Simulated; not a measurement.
# CHf, PBE: a self-consistent calculation at fixed positions

Program: an electronic-structure code (development build), plane waves with its own PAW datasets. The cell matches entry 9008641 of the Crystallography Open Database, at 1.112 times its volume per atom.

## Input

Lengths are in Å, energies in eV and positions fractional. Keys for the starting density, mixing and convergence are left out.

```yaml
crystal:
  lattice:
    - [0.0, 2.309363, 2.309363]
    - [2.309363, 0.0, 2.309363]
    - [2.309363, 2.309363, 0.0]
  atoms:
    - { symbol: C, position: [0.0, 0.0, 0.0] }
    - { symbol: Hf, position: [0.5, 0.5, 0.5] }
kpoints:
  mp_grid: { grid: [7, 7, 7], shift: [0.0, 0.0, 0.0] }
magnetization:
  spin_polarized: false
scf:
  occupations: { method: gaussian, width: 0.1208 }
  lower_state_search: "off"
hamiltonian:
  pseudopotentials: { kind: paw }
  xc: pbe
basis:
  ecutwfc: 420
```

## Result

- Free energy: -15974.1272 eV per cell, -7987.0636 eV per atom (its zero depends on the PAW datasets)
- Energy extrapolated to zero smearing: -15974.1250 eV per cell
- Valence electrons: 30
- k-points at the start of the run: 20
- Spin: not polarised

Electrons near each atom are the smooth valence density's integral over a sphere (radii in Å: C 1.06, Hf 1.40). The spheres may overlap, only waves up to 11 Å⁻¹ are summed, and the values aren't ionic charges.

| Atom | Electrons |
|---|---|
| C 1 | 3.93 |
| Hf 2 | 24.32 |

Long-wave Fourier components of the smooth valence density, as its integral over the cell times exp(-iG·r), in electrons:

| h k l | d, Å | Re | Im |
|---|---|---|---|
| 0 0 1 | 2.667 | -13.9 | 0.00 |
| 0 1 0 | 2.667 | -13.9 | 0.00 |
| 1 0 0 | 2.667 | -13.9 | 0.00 |
| 1 1 1 | 2.667 | -13.9 | 0.00 |
| 0 1 1 | 2.309 | 15.8 | 0.00 |
| 1 0 1 | 2.309 | 15.8 | 0.00 |
| 1 1 0 | 2.309 | 15.8 | 0.00 |
| 0 1 -1 | 1.633 | 9.74 | 0.00 |
| 1 0 -1 | 1.633 | 9.74 | 0.00 |
| 1 1 2 | 1.633 | 9.74 | 0.00 |
| 1 2 1 | 1.633 | 9.74 | 0.00 |
| 1 -1 0 | 1.633 | 9.74 | 0.00 |
| 2 1 1 | 1.633 | 9.74 | 0.00 |
| 0 1 2 | 1.393 | -6.43 | 0.00 |

This state isn't known to be the ground state.
